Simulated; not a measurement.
# NiMn3Cl, r2SCAN with spin-orbit coupling: a self-consistent calculation at fixed positions

Program: an electronic-structure code (development build), plane waves with its own PAW datasets. The cell is a known structure type with other elements put in, then strained and with its atoms displaced. It was generated, and needn't be a real material.

## Input

Lengths are in Å, energies in eV and positions fractional. Keys for the starting density, mixing and convergence are left out.

```yaml
crystal:
  lattice:
    - [4.324301, 0.076026, 0.046526]
    - [0.076026, 4.338385, -0.005142]
    - [0.046526, -0.005142, 4.217704]
  atoms:
    - { symbol: Ni, position: [0.993935, 0.001901, 0.991757], spin: 2, spin_axis: [0.01103, -0.00122, 0.99994] }
    - { symbol: Mn, position: [0.990342, 0.495989, 0.522191], spin: 4.5, spin_axis: [0.01103, -0.00122, 0.99994] }
    - { symbol: Mn, position: [0.505474, 0.981961, 0.503725], spin: 4.5, spin_axis: [0.01103, -0.00122, 0.99994] }
    - { symbol: Mn, position: [0.499918, 0.52164, 0.983659], spin: 4.5, spin_axis: [0.01103, -0.00122, 0.99994] }
    - { symbol: Cl, position: [0.491676, 0.495894, 0.503541] }
kpoints:
  mp_grid: { grid: [4, 4, 4], shift: [0.0, 0.5, 0.5] }
magnetization:
  noncollinear: true
  spin_orbit: true
scf:
  occupations: { method: fermi_dirac }
hamiltonian:
  pseudopotentials: { kind: paw_fr }
  xc: r2scan
basis:
  ecutwfc: 500
```

## Result

- Free energy: -18632.2718 eV per cell, -3726.4544 eV per atom (its zero depends on the PAW datasets)
- Energy extrapolated to zero smearing: -18632.2243 eV per cell
- Valence electrons: 70
- k-points at the start of the run: 64
- Spin: spinor wavefunctions
- Total spin moment of the cell: about (0.1, 0.0, 10.8) μB

Electrons near each atom are the smooth valence density's integral over a sphere (radii in Å: Ni 1.38, Mn 1.40, Cl 1.28). The spheres may overlap, only waves up to 11 Å⁻¹ are summed, and the values aren't ionic charges. The spin moments are the program's own, under a smooth weight round each atom that overlaps its neighbours', so an atom can show some of a neighbour's spin and they needn't add up to the total.

| Atom | Electrons | Spin moment (x, y, z), μB |
|---|---|---|
| Ni 1 | 17.17 | 0.01, 0.00, 0.71 |
| Mn 2 | 14.48 | 0.04, 0.00, 3.29 |
| Mn 3 | 14.48 | 0.04, 0.00, 3.31 |
| Mn 4 | 14.67 | 0.04, 0.00, 3.15 |
| Cl 5 | 7.14 | 0.00, 0.00, 0.38 |

Long-wave Fourier components of the smooth valence density, as its integral over the cell times exp(-iG·r), in electrons:

| h k l | d, Å | Re | Im |
|---|---|---|---|
| 0 1 0 | 4.336 | -1.50 | 2.48 |
| 1 0 0 | 4.322 | -1.54 | 1.52 |
| 0 0 1 | 4.217 | -1.37 | 4.19 |
| 1 1 0 | 3.116 | 6.78 | -2.57 |
| 1 0 1 | 3.052 | 6.69 | 0.46 |
| 0 1 -1 | 3.028 | 6.86 | 2.07 |
| 0 1 1 | 3.019 | 6.59 | -1.25 |
| 1 -1 0 | 3.009 | 6.66 | 3.37 |
| 1 0 -1 | 2.986 | 6.83 | -1.04 |
| 1 1 1 | 2.523 | 37.4 | 0.57 |
| 1 1 -1 | 2.490 | 36.6 | 0.24 |
| 1 -1 1 | 2.469 | 36.4 | 0.90 |
| 1 -1 -1 | 2.429 | 36.3 | 0.57 |
| 0 2 0 | 2.168 | 36.9 | -0.10 |

This state isn't known to be the ground state.
